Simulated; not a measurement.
# S2Cu4N4, PBE0: a self-consistent calculation at fixed positions

Program: an electronic-structure code (development build), plane waves with its own PAW datasets. The cell is a known structure type with other elements put in, at an estimated volume. It was generated, and needn't be a real material.

## Input

Lengths are in Å, energies in eV and positions fractional. Keys for the starting density, mixing and convergence are left out.

```yaml
crystal:
  lattice:
    - [4.754697, 2.930101, 0.0]
    - [4.754697, -2.930101, 0.0]
    - [0.0, 0.0, -5.185183]
  atoms:
    - { symbol: S, position: [0.217, 0.783, 0.77] }
    - { symbol: S, position: [0.783, 0.217, 0.27] }
    - { symbol: Cu, position: [0.326, 0.032, 0.703] }
    - { symbol: Cu, position: [0.674, 0.968, 0.203] }
    - { symbol: Cu, position: [0.968, 0.674, 0.703] }
    - { symbol: Cu, position: [0.032, 0.326, 0.203] }
    - { symbol: "N", position: [0.3419, 0.0879, 0.36] }
    - { symbol: "N", position: [0.6581, 0.9121, 0.86] }
    - { symbol: "N", position: [0.9121, 0.6581, 0.36] }
    - { symbol: "N", position: [0.0879, 0.3419, 0.86] }
kpoints:
  mp_grid: { grid: [2, 2, 2], shift: [0, 0, 0] }
magnetization:
  spin_polarized: false
scf:
  occupations: { method: fermi_dirac, width: 0.0371 }
hamiltonian:
  pseudopotentials: { kind: paw }
  xc: pbe0
basis:
  ecutwfc: 420
```

## Result

The hybrid ran on the mesh above. Its free energy and density were then corrected to a 4×4×4 mesh, by adding the change that a PBE run showed between the two meshes.

- Free energy: -29815.5558 eV per cell, -2981.5556 eV per atom (its zero depends on the PAW datasets)
- Valence electrons: 108
- k-points at the start of the run: 6
- Spin: not polarised

Electrons near each atom are the smooth valence density's integral over a sphere (radii in Å: S 1.32, Cu 1.40, N 1.02). The spheres may overlap, only waves up to 11 Å⁻¹ are summed, and the values aren't ionic charges.

| Atom | Electrons |
|---|---|
| S 1 | 6.53 |
| S 2 | 6.53 |
| Cu 3 | 20.40 |
| Cu 4 | 20.40 |
| Cu 5 | 20.40 |
| Cu 6 | 20.40 |
| N 7 | 4.81 |
| N 8 | 4.81 |
| N 9 | 4.81 |
| N 10 | 4.81 |

Long-wave Fourier components of the smooth valence density, as its integral over the cell times exp(-iG·r), in electrons:

| h k l | d, Å | Re | Im |
|---|---|---|---|
| 0 1 0 | 4.989 | 22.1 | 0.00 |
| 1 0 0 | 4.989 | 22.1 | 0.00 |
| 1 1 0 | 4.755 | -48.9 | 0.00 |
| 0 1 1 | 3.595 | -25.0 | -6.95 |
| 0 1 -1 | 3.595 | 25.0 | -6.95 |
| 1 0 1 | 3.595 | 25.0 | 6.95 |
| 1 0 -1 | 3.595 | -25.0 | 6.95 |
| 1 -1 0 | 2.930 | -20.5 | 0.00 |
| 1 2 0 | 2.788 | -37.2 | 0.00 |
| 2 1 0 | 2.788 | -37.2 | 0.00 |
| 0 0 2 | 2.593 | -50.6 | -17.5 |
| 1 -1 1 | 2.551 | 41.8 | 22.0 |
| 1 -1 -1 | 2.551 | -41.8 | 22.0 |
| 0 2 0 | 2.494 | 6.04 | 0.00 |

This state isn't known to be the ground state.
